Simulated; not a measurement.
# Re2Ba2Ge2, revPBE with spin-orbit coupling: a self-consistent calculation at fixed positions

Program: an electronic-structure code (development build), plane waves with its own PAW datasets. The cell is a known structure type with other elements put in, at an estimated volume. It was generated, and needn't be a real material.

## Input

Lengths are in Å, energies in eV and positions fractional. Keys for the starting density, mixing and convergence are left out.

```yaml
crystal:
  lattice:
    - [4.643864, 0.0, 0.0]
    - [0.0, 4.643864, 0.0]
    - [0.0, 0.0, 7.936785]
  atoms:
    - { symbol: Re, position: [0.0, 0.0, 0.0], spin: 2, spin_axis: [0.0, 0.0, 1.0] }
    - { symbol: Re, position: [0.5, 0.5, 0.0], spin: 2, spin_axis: [0.0, 0.0, 1.0] }
    - { symbol: Ba, position: [0.5, 0.0, 0.6665] }
    - { symbol: Ba, position: [0.0, 0.5, 0.3335] }
    - { symbol: Ge, position: [0.5, 0.0, 0.2056] }
    - { symbol: Ge, position: [0.0, 0.5, 0.7944] }
kpoints:
  mp_grid: { grid: [4, 4, 3], shift: [0.0, 0.0, 0.5] }
magnetization:
  noncollinear: true
  spin_orbit: true
scf:
  occupations: { method: methfessel_paxton, width: 0.0231 }
hamiltonian:
  pseudopotentials: { kind: paw_fr }
  xc: revpbe
basis:
  ecutwfc: 420
```

## Result

- Free energy: -42327.1524 eV per cell, -7054.5254 eV per atom (its zero depends on the PAW datasets)
- Energy extrapolated to zero smearing: -42327.1524 eV per cell
- Valence electrons: 78
- k-points at the start of the run: 12
- Spin: spinor wavefunctions
- Total spin moment of the cell: about (0.0, 0.0, 1.3) μB

Electrons near each atom are the smooth valence density's integral over a sphere (radii in Å: Re 1.40, Ba 1.40, Ge 1.40). The spheres may overlap, only waves up to 11 Å⁻¹ are summed, and the values aren't ionic charges. The spin moments are the program's own, under a smooth weight round each atom that overlaps its neighbours', so an atom can show some of a neighbour's spin and they needn't add up to the total.

| Atom | Electrons | Spin moment (x, y, z), μB |
|---|---|---|
| Re 1 | 13.17 | 0.00, 0.00, 0.46 |
| Re 2 | 13.17 | 0.00, 0.00, 0.46 |
| Ba 3 | 7.36 | 0.00, 0.00, 0.01 |
| Ba 4 | 7.36 | 0.00, 0.00, 0.01 |
| Ge 5 | 12.82 | 0.00, 0.00, -0.01 |
| Ge 6 | 12.82 | 0.00, 0.00, -0.01 |

Long-wave Fourier components of the smooth valence density, as its integral over the cell times exp(-iG·r), in electrons:

| h k l | d, Å | Re | Im |
|---|---|---|---|
| 0 0 1 | 7.937 | 26.4 | 0.00 |
| 0 1 1 | 4.008 | 0.00 | -12.4 |
| 0 1 -1 | 4.008 | 0.00 | 12.4 |
| 1 0 1 | 4.008 | 0.00 | 12.4 |
| 1 0 -1 | 4.008 | 0.00 | -12.4 |
| 0 0 2 | 3.968 | -3.44 | 0.00 |
| 1 1 0 | 3.284 | -10.5 | 0.00 |
| 1 -1 0 | 3.284 | -10.5 | 0.00 |
| 1 1 1 | 3.034 | 14.8 | 0.00 |
| 1 1 -1 | 3.034 | 14.8 | 0.00 |
| 1 -1 1 | 3.034 | 14.8 | 0.00 |
| 1 -1 -1 | 3.034 | 14.8 | 0.00 |
| 0 1 2 | 3.017 | 0.00 | -16.1 |
| 0 1 -2 | 3.017 | 0.00 | 16.1 |

This state isn't known to be the ground state.
